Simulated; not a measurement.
# Co3Ta, r2SCAN +U with spin-orbit coupling: a self-consistent calculation at fixed positions

Program: an electronic-structure code (development build), plane waves with its own PAW datasets. The cell is strained, with displaced atoms. It was generated, and needn't be a real material.

## Input

Lengths are in Å, energies in eV and positions fractional. Keys for the starting density, mixing and convergence are left out.

```yaml
crystal:
  lattice:
    - [3.673443, 0.012954, -0.005788]
    - [0.012954, 3.624092, 0.005604]
    - [-0.005788, 0.005604, 3.534767]
  atoms:
    - { symbol: Co, position: [0.994736, 0.495342, 0.497306], spin: 3, spin_axis: [0.99999, 0.00353, -0.00158] }
    - { symbol: Co, position: [0.493746, 0.983238, 0.514716], spin: 3, spin_axis: [0.99999, 0.00353, -0.00158] }
    - { symbol: Co, position: [0.49609, 0.496604, 0.00352], spin: 3, spin_axis: [0.99999, 0.00353, -0.00158] }
    - { symbol: Ta, position: [0.994443, 0.0012, 0.995857] }
kpoints:
  mp_grid: { grid: [5, 5, 5], shift: [0.0, 0.0, 0.5] }
magnetization:
  noncollinear: true
  spin_orbit: true
scf:
  occupations: { method: fermi_dirac }
hamiltonian:
  pseudopotentials: { kind: paw_fr }
  xc: r2scan
  hubbard:
    projectors: all-electron-ortho-atomic
    sites: [{ species: Co, l: d, u_eff: 3.78 }]
basis:
  ecutwfc: 500
```

## Result

- Free energy: -25304.4953 eV per cell, -6326.1238 eV per atom (its zero depends on the PAW datasets)
- Energy extrapolated to zero smearing: -25304.4587 eV per cell
- Valence electrons: 64
- k-points at the start of the run: 125
- Spin: spinor wavefunctions
- Total spin moment of the cell: about (1.2, 0.0, 0.0) μB

Electrons near each atom are the smooth valence density's integral over a sphere (radii in Å: Co 1.39, Ta 1.40). The spheres may overlap, only waves up to 11 Å⁻¹ are summed, and the values aren't ionic charges. The spin moments are the program's own, under a smooth weight round each atom that overlaps its neighbours', so an atom can show some of a neighbour's spin and they needn't add up to the total.

| Atom | Electrons | Spin moment (x, y, z), μB |
|---|---|---|
| Co 1 | 17.23 | -1.74, -0.01, 0.00 |
| Co 2 | 17.22 | 1.64, 0.01, 0.00 |
| Co 3 | 17.19 | 1.62, 0.01, 0.00 |
| Ta 4 | 11.73 | -0.18, 0.00, 0.00 |

Eigenvalues of the Hubbard occupation matrices (spin and orbital together):

- Co 1 3d: 0.17 0.17 0.81 0.90 0.93 0.93 0.94 0.95 0.96 0.97
- Co 2 3d: 0.16 0.19 0.83 0.89 0.91 0.93 0.94 0.95 0.95 0.97
- Co 3 3d: 0.16 0.18 0.84 0.89 0.91 0.93 0.93 0.95 0.96 0.96

Long-wave Fourier components of the smooth valence density, as its integral over the cell times exp(-iG·r), in electrons:

| h k l | d, Å | Re | Im |
|---|---|---|---|
| 1 0 0 | 3.673 | -5.69 | -0.14 |
| 0 1 0 | 3.624 | -5.81 | 0.69 |
| 0 0 1 | 3.535 | -5.74 | 0.94 |
| 1 1 0 | 2.589 | -6.03 | -1.71 |
| 1 -1 0 | 2.571 | -6.14 | 0.98 |
| 1 0 -1 | 2.551 | -6.27 | 0.84 |
| 1 0 1 | 2.543 | -6.19 | -0.90 |
| 0 1 1 | 2.534 | -6.24 | 0.50 |
| 0 1 -1 | 2.526 | -6.00 | -2.78 |
| 1 1 -1 | 2.089 | 33.1 | 3.45 |
| 1 1 1 | 2.089 | 33.4 | 1.73 |
| 1 -1 -1 | 2.083 | 33.4 | 0.45 |
| 1 -1 1 | 2.075 | 33.1 | -1.28 |
| 2 0 0 | 1.837 | 29.3 | 1.91 |

This state isn't known to be the ground state.
